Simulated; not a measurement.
# Cr2B6Y, PBE: a self-consistent calculation at fixed positions

Program: an electronic-structure code (development build), plane waves with its own PAW datasets. The cell is a known structure type with other elements put in, then strained and with its atoms displaced. It was generated, and needn't be a real material.

## Input

Lengths are in Å, energies in eV and positions fractional. Keys for the starting density, mixing and convergence are left out.

```yaml
crystal:
  lattice:
    - [-0.02322, 0.000182, 3.066746]
    - [3.071251, -4.013921, 1.508576]
    - [3.21186, 4.1065, -1.557681]
  atoms:
    - { symbol: Cr, position: [0.171578, 0.843163, 0.157594] }
    - { symbol: Cr, position: [0.85887, 0.158646, 0.863088] }
    - { symbol: B, position: [0.317251, 0.878553, 0.542834] }
    - { symbol: B, position: [0.693349, 0.114464, 0.470831] }
    - { symbol: B, position: [0.671389, 0.542332, 0.879006] }
    - { symbol: B, position: [0.332113, 0.460782, 0.111181] }
    - { symbol: B, position: [0.491416, 0.863082, 0.869109] }
    - { symbol: B, position: [0.497039, 0.133934, 0.133546] }
    - { symbol: "Y", position: [0.991103, 0.478608, 0.496104] }
kpoints:
  mp_grid: { grid: [6, 4, 4], shift: [0.0, 0.5, 0.0] }
magnetization:
  spin_polarized: false
scf:
  occupations: { method: fermi_dirac }
  lower_state_search: "off"
hamiltonian:
  pseudopotentials: { kind: paw }
  xc: pbe
basis:
  ecutwfc: 420
```

## Result

- Free energy: -11540.7755 eV per cell, -1282.3084 eV per atom (its zero depends on the PAW datasets)
- Energy extrapolated to zero smearing: -11540.7171 eV per cell
- Valence electrons: 57
- k-points at the start of the run: 48
- Spin: not polarised

Electrons near each atom are the smooth valence density's integral over a sphere (radii in Å: Cr 1.40, B 1.15, Y 1.40). The spheres may overlap, only waves up to 11 Å⁻¹ are summed, and the values aren't ionic charges.

| Atom | Electrons |
|---|---|
| Cr 1 | 14.58 |
| Cr 2 | 14.61 |
| B 3 | 3.16 |
| B 4 | 3.19 |
| B 5 | 3.31 |
| B 6 | 3.32 |
| B 7 | 3.75 |
| B 8 | 3.73 |
| Y 9 | 9.45 |

Long-wave Fourier components of the smooth valence density, as its integral over the cell times exp(-iG·r), in electrons:

| h k l | d, Å | Re | Im |
|---|---|---|---|
| 0 0 1 | 5.039 | 8.25 | -0.88 |
| 0 1 0 | 4.899 | 6.94 | -1.03 |
| 0 1 -1 | 4.059 | -0.86 | 0.36 |
| 0 1 1 | 3.140 | 19.3 | -0.46 |
| 1 0 0 | 2.869 | 10.2 | -0.74 |
| 1 1 -1 | 2.868 | 10.5 | 0.30 |
| 1 0 -1 | 2.772 | 12.3 | -0.81 |
| 1 1 0 | 2.739 | 12.9 | -2.83 |
| 0 0 2 | 2.520 | 1.49 | 0.68 |
| 0 1 -2 | 2.512 | -17.2 | -2.23 |
| 0 2 -1 | 2.459 | -17.3 | -1.80 |
| 0 2 0 | 2.449 | -1.09 | 1.11 |
| 1 1 -2 | 2.303 | -9.63 | -0.49 |
| 1 0 1 | 2.284 | -10.4 | 0.36 |

This state isn't known to be the ground state.
